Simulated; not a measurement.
# P2Eu2Au2, PBE: a self-consistent calculation at fixed positions

Program: an electronic-structure code (development build), plane waves with its own PAW datasets. The cell is a slab in vacuum. It was generated, and needn't be a real material.

## Input

Lengths are in Å, energies in eV and positions fractional. Keys for the starting density, mixing and convergence are left out.

```yaml
crystal:
  lattice:
    - [7.950459, 0.0, 0.0]
    - [0.08543, 4.652056, 0.0]
    - [0.0, 0.0, 19.52599013]
  atoms:
    - { symbol: P, position: [0.765022, 0.452999, 0.50534194] }
    - { symbol: P, position: [0.264958, 0.931792, 0.56468277] }
    - { symbol: Eu, position: [0.001418, 0.936927, 0.440311] }
    - { symbol: Eu, position: [0.498833, 0.931869, 0.43531723] }
    - { symbol: Au, position: [0.260642, 0.401066, 0.50108257] }
    - { symbol: Au, position: [0.767125, 0.91394, 0.56303932] }
kpoints:
  mp_grid: { grid: [3, 4, 1], shift: [0.5, 0.0, 0.0] }
magnetization:
  spin_polarized: false
scf:
  occupations: { method: fermi_dirac }
  lower_state_search: "off"
hamiltonian:
  pseudopotentials: { kind: paw }
  xc: pbe
efield:
  axis: 3
  dipole_correction: true
basis:
  ecutwfc: 420
```

## Result

- Free energy: -45328.7574 eV per cell, -7554.7929 eV per atom (its zero depends on the PAW datasets)
- Energy extrapolated to zero smearing: -45327.8114 eV per cell
- Valence electrons: 82
- k-points at the start of the run: 7
- Spin: not polarised

Electrons near each atom are the smooth valence density's integral over a sphere (radii in Å: P 1.39, Eu 1.40, Au 1.40). The spheres may overlap, only waves up to 11 Å⁻¹ are summed, and the values aren't ionic charges.

| Atom | Electrons |
|---|---|
| P 1 | 4.28 |
| P 2 | 4.13 |
| Eu 3 | 14.67 |
| Eu 4 | 14.66 |
| Au 5 | 17.76 |
| Au 6 | 17.74 |

Long-wave Fourier components of the smooth valence density, as the integral over the cell of the density times exp(-iG·r), in electrons:

| h k l | d, Å | Re | Im |
|---|---|---|---|
| 0 0 1 | 19.526 | -76.3 | -3.11 |
| 0 0 2 | 9.763 | 61.1 | 5.37 |
| 1 0 0 | 7.949 | 0.73 | -0.38 |
| 1 0 1 | 7.362 | -5.87 | 2.33 |
| 1 0 -1 | 7.362 | 4.31 | 0.34 |
| 0 0 3 | 6.509 | -40.5 | -6.50 |
| 1 0 2 | 6.164 | 10.1 | -5.62 |
| 1 0 -2 | 6.164 | -8.30 | -2.32 |
| 1 0 3 | 5.036 | -12.5 | 9.45 |
| 1 0 -3 | 5.036 | 10.6 | 5.92 |
| 0 0 4 | 4.881 | 19.3 | 6.57 |
| 0 1 0 | 4.652 | 23.7 | 9.54 |
| 0 1 1 | 4.525 | -20.1 | -10.7 |
| 0 1 -1 | 4.525 | -20.9 | -5.24 |

This state isn't known to be the ground state. Spin polarisation was switched off, and a magnetic state may lie much lower.
